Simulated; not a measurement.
# Tl2Au2Cl6, r2SCAN: a self-consistent calculation at fixed positions

Program: an electronic-structure code (development build), plane waves with its own PAW datasets. The cell is a known structure type with other elements put in, at an estimated volume. It was generated, and needn't be a real material.

## Input

Lengths are in Å, energies in eV and positions fractional. Keys for the starting density, mixing and convergence are left out.

```yaml
crystal:
  lattice:
    - [0.0, 4.946722, 4.946722]
    - [4.946722, 0.0, 4.946722]
    - [4.946722, 4.946722, 0.0]
  atoms:
    - { symbol: Tl, position: [0.25, 0.25, 0.25] }
    - { symbol: Tl, position: [0.75, 0.75, 0.75] }
    - { symbol: Au, position: [0.0, 0.0, 0.0] }
    - { symbol: Au, position: [0.5, 0.5, 0.5] }
    - { symbol: Cl, position: [0.76, 0.24, 0.24] }
    - { symbol: Cl, position: [0.24, 0.76, 0.76] }
    - { symbol: Cl, position: [0.24, 0.76, 0.24] }
    - { symbol: Cl, position: [0.76, 0.24, 0.76] }
    - { symbol: Cl, position: [0.24, 0.24, 0.76] }
    - { symbol: Cl, position: [0.76, 0.76, 0.24] }
kpoints:
  mp_grid: { grid: [3, 3, 3], shift: [0.0, 0.0, 0.0] }
magnetization:
  spin_polarized: false
scf:
  occupations: { method: fermi_dirac }
  lower_state_search: "off"
hamiltonian:
  pseudopotentials: { kind: paw }
  xc: r2scan
basis:
  ecutwfc: 500
```

## Result

- Free energy: -55751.7716 eV per cell, -5575.1772 eV per atom (its zero depends on the PAW datasets)
- Energy extrapolated to zero smearing: -55751.7066 eV per cell
- Valence electrons: 106
- k-points at the start of the run: 4
- Spin: not polarised

Electrons near each atom are the smooth valence density's integral over a sphere (radii in Å: Tl 1.40, Au 1.40, Cl 1.28). The spheres may overlap, only waves up to 11 Å⁻¹ are summed, and the values aren't ionic charges.

| Atom | Electrons |
|---|---|
| Tl 1 | 11.09 |
| Tl 2 | 11.09 |
| Au 3 | 18.11 |
| Au 4 | 17.74 |
| Cl 5 | 6.28 |
| Cl 6 | 6.28 |
| Cl 7 | 6.28 |
| Cl 8 | 6.28 |
| Cl 9 | 6.28 |
| Cl 10 | 6.28 |

Long-wave Fourier components of the smooth valence density, as its integral over the cell times exp(-iG·r), in electrons:

| h k l | d, Å | Re | Im |
|---|---|---|---|
| 0 0 1 | 5.712 | 2.12 | 0.00 |
| 0 1 0 | 5.712 | 2.12 | 0.00 |
| 1 0 0 | 5.712 | 2.12 | 0.00 |
| 1 1 1 | 5.712 | 2.12 | 0.00 |
| 0 1 1 | 4.947 | 22.3 | 0.00 |
| 1 0 1 | 4.947 | 22.3 | 0.00 |
| 1 1 0 | 4.947 | 22.3 | 0.00 |
| 1 2 1 | 3.498 | 33.7 | 0.00 |
| 2 1 1 | 3.498 | 33.7 | 0.00 |
| 0 1 -1 | 3.498 | 33.7 | 0.00 |
| 1 0 -1 | 3.498 | 33.7 | 0.00 |
| 1 1 2 | 3.498 | 33.7 | 0.00 |
| 1 -1 0 | 3.498 | 33.7 | 0.00 |
| 0 1 2 | 2.983 | -0.51 | 0.00 |

This state isn't known to be the ground state.
